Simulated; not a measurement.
# Ge2Ag2Nd, PBE: a self-consistent calculation at fixed positions

Program: an electronic-structure code (development build), plane waves with its own PAW datasets. The cell is a crystal's, with a point defect. It was generated, and needn't be a real material.

## Input

Lengths are in Å, energies in eV and positions fractional. Keys for the starting density, mixing and convergence are left out.

```yaml
crystal:
  lattice:
    - [0.004675, 4.168512, -0.007683]
    - [4.149146, 0.004675, -0.00859]
    - [2.087811, 2.096343, -5.391829]
  atoms:
    - { symbol: Ge, position: [0.384644, 0.371474, 0.242824] }
    - { symbol: Ag, position: [0.611138, 0.619504, 0.758525] }
    - { symbol: Ag, position: [0.752353, 0.268494, 0.505887] }
    - { symbol: Ge, position: [0.242353, 0.751286, 0.493971] }
    - { symbol: Nd, position: [0.991613, 0.979647, 0.015608] }
kpoints:
  mp_grid: { grid: [5, 5, 4], shift: [0.0, 0.0, 0.5] }
magnetization:
  spin_polarized: false
scf:
  occupations: { method: fermi_dirac }
  lower_state_search: "off"
hamiltonian:
  pseudopotentials: { kind: paw }
  xc: pbe
basis:
  ecutwfc: 420
```

## Result

- Free energy: -31100.8585 eV per cell, -6220.1717 eV per atom (its zero depends on the PAW datasets)
- Energy extrapolated to zero smearing: -31100.5254 eV per cell
- Valence electrons: 80
- k-points at the start of the run: 50
- Spin: not polarised

Electrons near each atom are the smooth valence density's integral over a sphere (radii in Å: Ge 1.40, Ag 1.40, Nd 1.40). The spheres may overlap, only waves up to 11 Å⁻¹ are summed, and the values aren't ionic charges.

| Atom | Electrons |
|---|---|
| Ge 1 | 13.29 |
| Ag 2 | 18.52 |
| Ag 3 | 18.49 |
| Ge 4 | 13.20 |
| Nd 5 | 11.53 |

Long-wave Fourier components of the smooth valence density, as its integral over the cell times exp(-iG·r), in electrons:

| h k l | d, Å | Re | Im |
|---|---|---|---|
| 0 0 1 | 5.384 | -16.6 | 3.42 |
| 1 0 1 | 3.892 | -10.9 | -7.03 |
| 1 0 0 | 3.883 | -10.2 | 6.39 |
| 0 1 1 | 3.877 | -7.75 | 0.87 |
| 0 1 0 | 3.866 | -11.5 | -0.46 |
| 1 1 1 | 2.944 | 6.44 | 2.78 |
| 1 -1 0 | 2.937 | 6.27 | -2.42 |
| 1 0 2 | 2.725 | 22.2 | -0.05 |
| 0 1 2 | 2.720 | 16.2 | -4.42 |
| 1 0 -1 | 2.715 | 18.5 | 0.56 |
| 0 1 -1 | 2.709 | 19.8 | 6.09 |
| 0 0 2 | 2.692 | 5.50 | -0.89 |
| 1 1 2 | 2.589 | 25.3 | 0.99 |
| 1 -1 -1 | 2.579 | 27.4 | -0.49 |

This state isn't known to be the ground state.
